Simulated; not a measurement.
# NaBr5BeYCs2, a composed functional: a self-consistent calculation at fixed positions

Program: an electronic-structure code (development build), plane waves with its own PAW datasets. The cell is a crystal's, with a point defect. It was generated, and needn't be a real material.

## Input

Lengths are in Å, energies in eV and positions fractional. Keys for the starting density, mixing and convergence are left out.

```yaml
crystal:
  lattice:
    - [0.071768, 5.369528, 5.380708]
    - [5.636429, 0.017694, 5.434783]
    - [5.668581, 5.455755, -0.014459]
  atoms:
    - { symbol: Na, position: [0.491318, 0.496673, 0.505486] }
    - { symbol: Br, position: [0.776744, 0.245021, 0.241973] }
    - { symbol: Br, position: [0.262126, 0.746125, 0.258531] }
    - { symbol: Br, position: [0.252747, 0.765577, 0.770487] }
    - { symbol: Br, position: [0.767413, 0.253679, 0.736154] }
    - { symbol: Br, position: [0.229315, 0.281251, 0.747247] }
    - { symbol: Be, position: [0.744382, 0.748084, 0.259885] }
    - { symbol: "Y", position: [0.023712, 0.982683, 0.977628] }
    - { symbol: Cs, position: [0.284686, 0.278807, 0.235055] }
    - { symbol: Cs, position: [0.723887, 0.739939, 0.779717] }
kpoints:
  mp_grid: { grid: [3, 3, 3], shift: [0.0, 0.0, 0.0] }
magnetization:
  spin_polarized: false
scf:
  occupations: { method: fermi_dirac, width: 0.0484 }
  lower_state_search: "off"
hamiltonian:
  pseudopotentials: { kind: paw }
  xc: { exchange: pbe, correlation: pbe }
basis:
  ecutwfc: 420
```

## Result

- Free energy: -30696.0652 eV per cell, -3069.6065 eV per atom (its zero depends on the PAW datasets)
- Energy extrapolated to zero smearing: -30696.0316 eV per cell
- Valence electrons: 75
- k-points at the start of the run: 14
- Spin: not polarised

Electrons near each atom are the smooth valence density's integral over a sphere (radii in Å: Na 1.40, Br 1.40, Be 1.31, Y 1.40, Cs 1.40). The spheres may overlap, only waves up to 11 Å⁻¹ are summed, and the values aren't ionic charges.

| Atom | Electrons |
|---|---|
| Na 1 | 8.45 |
| Br 2 | 6.10 |
| Br 3 | 6.14 |
| Br 4 | 6.26 |
| Br 5 | 6.14 |
| Br 6 | 6.16 |
| Be 7 | 1.29 |
| Y 8 | 9.04 |
| Cs 9 | 6.68 |
| Cs 10 | 6.69 |

Long-wave Fourier components of the smooth valence density, as its integral over the cell times exp(-iG·r), in electrons:

| h k l | d, Å | Re | Im |
|---|---|---|---|
| 0 0 1 | 6.374 | 2.59 | 5.62 |
| 1 1 1 | 6.349 | 3.29 | -4.29 |
| 0 1 0 | 6.326 | -1.64 | -3.44 |
| 1 0 0 | 6.241 | -0.14 | -5.95 |
| 0 1 1 | 5.616 | 10.7 | 3.24 |
| 1 1 0 | 5.415 | 19.3 | -0.74 |
| 1 0 1 | 5.403 | 10.6 | 1.16 |
| 1 1 2 | 3.931 | 11.4 | 2.10 |
| 1 2 1 | 3.912 | 17.5 | 2.36 |
| 1 0 -1 | 3.884 | 17.2 | -2.11 |
| 1 -1 0 | 3.857 | 10.9 | 1.44 |
| 0 1 -1 | 3.849 | 17.5 | 1.12 |
| 2 1 1 | 3.800 | 16.7 | -1.92 |
| 1 2 2 | 3.383 | -5.36 | -0.08 |

This state isn't known to be the ground state.
